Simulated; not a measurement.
# Sn2Cl8, r2SCAN: a self-consistent calculation at fixed positions

Program: an electronic-structure code (development build), plane waves with its own PAW datasets. The cell is a known structure type with other elements put in, at an estimated volume. It was generated, and needn't be a real material.

## Input

Lengths are in Å, energies in eV and positions fractional. Keys for the starting density, mixing and convergence are left out.

```yaml
crystal:
  lattice:
    - [0.0, 5.256567, 0.0]
    - [2.614983, -2.628284, 5.278775]
    - [7.725516, 2.628284, -5.278775]
  atoms:
    - { symbol: Sn, position: [0.25755, 0.75, 0.75] }
    - { symbol: Sn, position: [0.74245, 0.25, 0.25] }
    - { symbol: Cl, position: [0.8758, 0.4295, 0.6879] }
    - { symbol: Cl, position: [0.1342, 0.0705, 0.8121] }
    - { symbol: Cl, position: [0.1242, 0.5705, 0.3121] }
    - { symbol: Cl, position: [0.8658, 0.9295, 0.1879] }
    - { symbol: Cl, position: [0.38, 0.6854, 0.9438] }
    - { symbol: Cl, position: [0.6384, 0.8146, 0.5562] }
    - { symbol: Cl, position: [0.62, 0.3146, 0.0562] }
    - { symbol: Cl, position: [0.3616, 0.1854, 0.4438] }
kpoints:
  mp_grid: { grid: [4, 3, 2], shift: [0.0, 0.5, 0.5] }
magnetization:
  spin_polarized: false
scf:
  occupations: { method: gaussian, width: 0.0332 }
  lower_state_search: "off"
hamiltonian:
  pseudopotentials: { kind: paw }
  xc: r2scan
basis:
  ecutwfc: 500
```

## Result

- Free energy: -20756.5281 eV per cell, -2075.6528 eV per atom (its zero depends on the PAW datasets)
- Energy extrapolated to zero smearing: -20756.5281 eV per cell
- Valence electrons: 84
- k-points at the start of the run: 12
- Spin: not polarised

Electrons near each atom are the smooth valence density's integral over a sphere (radii in Å: Sn 1.40, Cl 1.28). The spheres may overlap, only waves up to 11 Å⁻¹ are summed, and the values aren't ionic charges.

| Atom | Electrons |
|---|---|
| Sn 1 | 12.33 |
| Sn 2 | 12.33 |
| Cl 3 | 6.21 |
| Cl 4 | 6.21 |
| Cl 5 | 6.21 |
| Cl 6 | 6.21 |
| Cl 7 | 6.21 |
| Cl 8 | 6.21 |
| Cl 9 | 6.21 |
| Cl 10 | 6.21 |

Long-wave Fourier components of the smooth valence density, as the integral over the cell of the density times exp(-iG·r), in electrons:

| h k l | d, Å | Re | Im |
|---|---|---|---|
| 0 1 -1 | 5.279 | 19.9 | 0.00 |
| 1 0 0 | 4.706 | -0.98 | 0.00 |
| 1 -1 1 | 4.706 | -0.98 | 0.00 |
| 0 1 1 | 4.654 | -19.9 | 0.00 |
| 0 0 2 | 4.633 | -19.9 | 0.00 |
| 1 0 1 | 4.577 | 20.0 | 0.00 |
| 1 -1 0 | 4.577 | -20.0 | 0.00 |
| 1 -1 2 | 3.896 | 20.0 | 0.00 |
| 1 0 -1 | 3.896 | -20.0 | 0.00 |
| 1 0 2 | 3.686 | 0.31 | 0.00 |
| 1 -1 -1 | 3.686 | 0.31 | 0.00 |
| 1 1 0 | 3.141 | 15.7 | 0.00 |
| 1 -2 1 | 3.141 | -15.7 | 0.00 |
| 1 1 1 | 3.028 | 29.2 | 0.00 |

This state isn't known to be the ground state.
